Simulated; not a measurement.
# Co, r2SCAN: a self-consistent calculation at fixed positions

Program: an electronic-structure code (development build), plane waves with its own PAW datasets. The cell is a known structure type with other elements put in, then strained and with its atoms displaced. It was generated, and needn't be a real material.

## Input

Lengths are in Å, energies in eV and positions fractional. Keys for the starting density, mixing and convergence are left out.

```yaml
crystal:
  lattice:
    - [0.050617, 1.673117, 1.656129]
    - [1.737269, 0.018672, 1.688074]
    - [1.723749, 1.691542, 0.032191]
  atoms:
    - { symbol: Co, position: [0.012818, 0.014382, 0.981229] }
kpoints:
  mp_grid: { grid: [9, 9, 9], shift: [0.5, 0.5, 0.0] }
magnetization:
  spin_polarized: false
scf:
  occupations: { method: fermi_dirac }
  lower_state_search: "off"
hamiltonian:
  pseudopotentials: { kind: paw }
  xc: r2scan
basis:
  ecutwfc: 500
```

## Result

- Free energy: -5131.0486 eV per cell, -5131.0486 eV per atom (its zero depends on the PAW datasets)
- Energy extrapolated to zero smearing: -5131.0186 eV per cell
- Valence electrons: 17
- k-points at the start of the run: 365
- Spin: not polarised

Electrons near each atom are the smooth valence density's integral over a sphere (radii in Å: Co 1.39). The spheres may overlap, only waves up to 11 Å⁻¹ are summed, and the values aren't ionic charges.

| Atom | Electrons |
|---|---|
| Co 1 | 17.44 |

Long-wave Fourier components of the smooth valence density, as its integral over the cell times exp(-iG·r), in electrons:

| h k l | d, Å | Re | Im |
|---|---|---|---|
| 1 1 1 | 1.976 | 9.41 | -0.50 |
| 0 1 0 | 1.947 | 9.26 | -0.84 |
| 0 0 1 | 1.926 | 9.15 | 1.08 |
| 1 0 0 | 1.899 | 9.06 | -0.73 |
| 0 1 1 | 1.704 | 8.17 | 0.23 |
| 1 0 1 | 1.673 | 8.01 | 0.30 |
| 1 1 0 | 1.655 | 7.81 | -1.35 |
| 1 2 1 | 1.210 | 5.09 | -0.73 |
| 1 1 2 | 1.207 | 5.11 | 0.33 |
| 1 -1 0 | 1.181 | 4.93 | 0.05 |
| 0 1 -1 | 1.177 | 4.79 | -1.01 |
| 2 1 1 | 1.176 | 4.84 | -0.65 |
| 1 0 -1 | 1.165 | 4.71 | -0.95 |
| 1 2 2 | 1.040 | 3.82 | -0.10 |

This state isn't known to be the ground state.
